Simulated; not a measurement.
# Li3PrGe2Zr, PBE: a self-consistent calculation at fixed positions

Program: an electronic-structure code (development build), plane waves with its own PAW datasets. The cell is a crystal's, with a point defect. It was generated, and needn't be a real material.

## Input

Lengths are in Å, energies in eV and positions fractional. Keys for the starting density, mixing and convergence are left out.

```yaml
crystal:
  lattice:
    - [5.032033, -0.01301, -0.098732]
    - [-2.527283, 4.358108, 0.075505]
    - [-2.646518, 1.495786, 6.560998]
  atoms:
    - { symbol: Li, position: [0.785803, 0.208908, 0.361996] }
    - { symbol: Pr, position: [0.201889, 0.782913, 0.638602] }
    - { symbol: Li, position: [0.918479, 0.06238, 0.780604] }
    - { symbol: Li, position: [0.084601, 0.93249, 0.222047] }
    - { symbol: Ge, position: [0.626594, 0.37559, 0.900121] }
    - { symbol: Ge, position: [0.348187, 0.619699, 0.090295] }
    - { symbol: Zr, position: [0.497855, 0.502669, 0.499837] }
kpoints:
  mp_grid: { grid: [4, 4, 3], shift: [0.0, 0.0, 0.0] }
magnetization:
  spin_polarized: false
scf:
  occupations: { method: fermi_dirac }
  lower_state_search: "off"
hamiltonian:
  pseudopotentials: { kind: paw }
  xc: pbe
basis:
  ecutwfc: 420
```

## Result

- Free energy: -20321.6611 eV per cell, -2903.0944 eV per atom (its zero depends on the PAW datasets)
- Energy extrapolated to zero smearing: -20321.4287 eV per cell
- Valence electrons: 62
- k-points at the start of the run: 26
- Spin: not polarised

Electrons near each atom are the smooth valence density's integral over a sphere (radii in Å: Li 1.40, Pr 1.40, Ge 1.40, Zr 1.40). The spheres may overlap, only waves up to 11 Å⁻¹ are summed, and the values aren't ionic charges.

| Atom | Electrons |
|---|---|
| Li 1 | 2.70 |
| Pr 2 | 10.59 |
| Li 3 | 2.68 |
| Li 4 | 2.62 |
| Ge 5 | 12.81 |
| Ge 6 | 12.81 |
| Zr 7 | 10.21 |

Long-wave Fourier components of the smooth valence density, as its integral over the cell times exp(-iG·r), in electrons:

| h k l | d, Å | Re | Im |
|---|---|---|---|
| 0 0 1 | 6.499 | 3.32 | 6.72 |
| 1 -1 -1 | 4.295 | -16.4 | 5.10 |
| 0 1 0 | 4.236 | -18.3 | 5.77 |
| 1 0 0 | 4.216 | -16.0 | -6.87 |
| 1 0 -1 | 4.011 | -0.74 | 1.95 |
| 0 1 1 | 3.991 | -3.22 | -3.02 |
| 1 -1 0 | 3.925 | 0.06 | -2.61 |
| 1 -1 -2 | 3.317 | -8.81 | -3.22 |
| 0 0 2 | 3.249 | 8.78 | -3.76 |
| 0 1 -1 | 3.227 | -9.41 | -3.03 |
| 1 0 1 | 3.200 | -9.72 | 1.54 |
| 1 0 -2 | 2.943 | 7.56 | 1.86 |
| 0 1 2 | 2.921 | 5.57 | -0.60 |
| 1 -1 1 | 2.852 | 7.88 | -0.34 |

This state isn't known to be the ground state.
